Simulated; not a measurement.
# Li15Cl16, LDA: a self-consistent calculation at fixed positions

Program: an electronic-structure code (development build), plane waves with its own PAW datasets. The cell is a crystal's, with a point defect. It was generated, and needn't be a real material.

## Input

Lengths are in Å, energies in eV and positions fractional. Keys for the starting density, mixing and convergence are left out.

```yaml
crystal:
  lattice:
    - [-5.17408253, 5.17408253, 5.17408253]
    - [5.17408253, -5.17408253, 5.17408253]
    - [5.17408253, 5.17408253, -5.17408253]
  atoms:
    - { symbol: Li, position: [0.0, 0.25, 0.75] }
    - { symbol: Li, position: [0.0, 0.5, 0.5] }
    - { symbol: Li, position: [0.0, 0.75, 0.25] }
    - { symbol: Li, position: [0.25, 0.0, 0.75] }
    - { symbol: Li, position: [0.25, 0.25, 0.5] }
    - { symbol: Li, position: [0.25, 0.5, 0.25] }
    - { symbol: Li, position: [0.25, 0.75, 0.0] }
    - { symbol: Li, position: [0.5, 0.0, 0.5] }
    - { symbol: Li, position: [0.5, 0.25, 0.25] }
    - { symbol: Li, position: [0.5, 0.5, 0.0] }
    - { symbol: Li, position: [0.5, 0.75, 0.75] }
    - { symbol: Li, position: [0.75, 0.0, 0.25] }
    - { symbol: Li, position: [0.75, 0.25, 0.0] }
    - { symbol: Li, position: [0.75, 0.5, 0.75] }
    - { symbol: Li, position: [0.75, 0.75, 0.5] }
    - { symbol: Cl, position: [0.5, 0.5, 0.5] }
    - { symbol: Cl, position: [0.5, 0.75, 0.25] }
    - { symbol: Cl, position: [0.5, 0.0, 0.0] }
    - { symbol: Cl, position: [0.5, 0.25, 0.75] }
    - { symbol: Cl, position: [0.75, 0.5, 0.25] }
    - { symbol: Cl, position: [0.752599338, 0.752599338, 0.0], spin: 0.1667 }
    - { symbol: Cl, position: [0.752599338, 0.0, 0.752599338], spin: 0.1667 }
    - { symbol: Cl, position: [0.75, 0.25, 0.5] }
    - { symbol: Cl, position: [0.0, 0.5, 0.0] }
    - { symbol: Cl, position: [0.0, 0.752599338, 0.752599338], spin: 0.1667 }
    - { symbol: Cl, position: [0.0, 0.0, 0.5] }
    - { symbol: Cl, position: [0.0, 0.247400662, 0.247400662], spin: 0.1667 }
    - { symbol: Cl, position: [0.25, 0.5, 0.75] }
    - { symbol: Cl, position: [0.25, 0.75, 0.5] }
    - { symbol: Cl, position: [0.247400662, 0.0, 0.247400662], spin: 0.1667 }
    - { symbol: Cl, position: [0.247400662, 0.247400662, 0.0], spin: 0.1667 }
kpoints:
  mp_grid: { grid: [3, 3, 3], shift: [0.5, 0.5, 0.5] }
magnetization:
  spin_polarized: true
scf:
  occupations: { method: fermi_dirac, width: 0.048 }
hamiltonian:
  pseudopotentials: { kind: paw }
  xc: lda
basis:
  ecutwfc: 420
```

## Result

- Free energy: -19783.9744 eV per cell, -638.1927 eV per atom (its zero depends on the PAW datasets)
- Energy extrapolated to zero smearing: -19783.9125 eV per cell
- Valence electrons: 157
- k-points at the start of the run: 4
- Spin: collinear, with every site's spin moment under 0.01 μB

Electrons near each atom are the smooth valence density's integral over a sphere (radii in Å: Li 1.40, Cl 1.28). The spheres may overlap, only waves up to 11 Å⁻¹ are summed, and the values aren't ionic charges.

| Atom | Electrons |
|---|---|
| Li 1 | 2.62 |
| Li 2 | 2.61 |
| Li 3 | 2.62 |
| Li 4 | 2.62 |
| Li 5 | 2.62 |
| Li 6 | 2.62 |
| Li 7 | 2.62 |
| Li 8 | 2.61 |
| Li 9 | 2.62 |
| Li 10 | 2.61 |
| Li 11 | 2.62 |
| Li 12 | 2.62 |
| Li 13 | 2.62 |
| Li 14 | 2.62 |
| Li 15 | 2.62 |
| Cl 16 | 6.21 |
| Cl 17 | 6.21 |
| Cl 18 | 6.21 |
| Cl 19 | 6.21 |
| Cl 20 | 6.21 |
| Cl 21 | 6.16 |
| Cl 22 | 6.16 |
| Cl 23 | 6.21 |
| Cl 24 | 6.21 |
| Cl 25 | 6.16 |
| Cl 26 | 6.21 |
| Cl 27 | 6.16 |
| Cl 28 | 6.21 |
| Cl 29 | 6.21 |
| Cl 30 | 6.16 |
| Cl 31 | 6.16 |

Long-wave Fourier components of the smooth valence density, as its integral over the cell times exp(-iG·r), in electrons:

| h k l | d, Å | Re | Im |
|---|---|---|---|
| 0 0 1 | 7.317 | -2.12 | 0.00 |
| 0 1 0 | 7.317 | -2.12 | 0.00 |
| 0 1 -1 | 7.317 | -2.12 | 0.00 |
| 1 0 0 | 7.317 | -2.12 | 0.00 |
| 1 0 -1 | 7.317 | -2.12 | 0.00 |
| 1 -1 0 | 7.317 | -2.12 | 0.00 |
| 1 1 -1 | 5.174 | -2.25 | 0.00 |
| 1 -1 1 | 5.174 | -2.25 | 0.00 |
| 1 -1 -1 | 5.174 | -2.25 | 0.00 |
| 0 1 1 | 4.225 | -1.81 | 0.00 |
| 0 1 -2 | 4.225 | -1.81 | 0.00 |
| 0 2 -1 | 4.225 | -1.81 | 0.00 |
| 1 0 1 | 4.225 | -1.81 | 0.00 |
| 1 0 -2 | 4.225 | -1.81 | 0.00 |

This state isn't known to be the ground state.
